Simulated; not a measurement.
# PtP, PBE: a self-consistent calculation at fixed positions

Program: an electronic-structure code (development build), plane waves with its own PAW datasets. The system is an isolated atom, molecule or cluster in a periodic box.

## Input

Lengths are in Å, energies in eV and positions fractional. Keys for the starting density, mixing and convergence are left out.

```yaml
crystal:
  lattice:
    - [10.341565, 0.0, 0.0]
    - [0.0, 9.348195, 0.0]
    - [0.0, 0.0, 9.422025]
  atoms:
    - { symbol: Pt, position: [0.003302, 0.036088, 0.904435] }
    - { symbol: P, position: [0.922483, 0.708513, 0.859882] }
kpoints:
  mp_grid: { grid: [1, 1, 1], shift: [0.0, 0.0, 0.0] }
magnetization:
  spin_polarized: false
scf:
  occupations: { method: fermi_dirac }
  lower_state_search: "off"
hamiltonian:
  pseudopotentials: { kind: paw }
  xc: pbe
basis:
  ecutwfc: 420
```

## Result

- Free energy: -13270.0786 eV per cell, -6635.0393 eV per atom (its zero depends on the PAW datasets)
- Energy extrapolated to zero smearing: -13269.8564 eV per cell
- Valence electrons: 23
- k-points at the start of the run: 1
- Spin: not polarised

Electrons near each atom are the smooth valence density's integral over a sphere (radii in Å: Pt 1.40, P 1.39). The spheres may overlap, only waves up to 11 Å⁻¹ are summed, and the values aren't ionic charges.

| Atom | Electrons |
|---|---|
| Pt 1 | 16.44 |
| P 2 | 3.66 |

Long-wave Fourier components of the smooth valence density, as its integral over the cell times exp(-iG·r), in electrons:

| h k l | d, Å | Re | Im |
|---|---|---|---|
| 1 0 0 | 10.342 | 21.2 | 1.77 |
| 0 0 1 | 9.422 | 16.8 | 13.0 |
| 0 1 0 | 9.348 | 15.5 | 0.56 |
| 1 0 1 | 6.965 | 14.4 | 12.8 |
| 1 0 -1 | 6.965 | 16.9 | -11.0 |
| 1 1 0 | 6.935 | 13.1 | -0.89 |
| 1 -1 0 | 6.935 | 16.8 | -0.66 |
| 0 1 1 | 6.636 | 11.4 | 7.66 |
| 0 1 -1 | 6.636 | 13.3 | -8.59 |
| 1 1 1 | 5.585 | 10.8 | 5.28 |
| 1 1 -1 | 5.585 | 10.7 | -7.92 |
| 1 -1 1 | 5.585 | 13.9 | 9.45 |
| 1 -1 -1 | 5.585 | 12.0 | -8.83 |
| 2 0 0 | 5.171 | 16.8 | 2.22 |

This state isn't known to be the ground state.
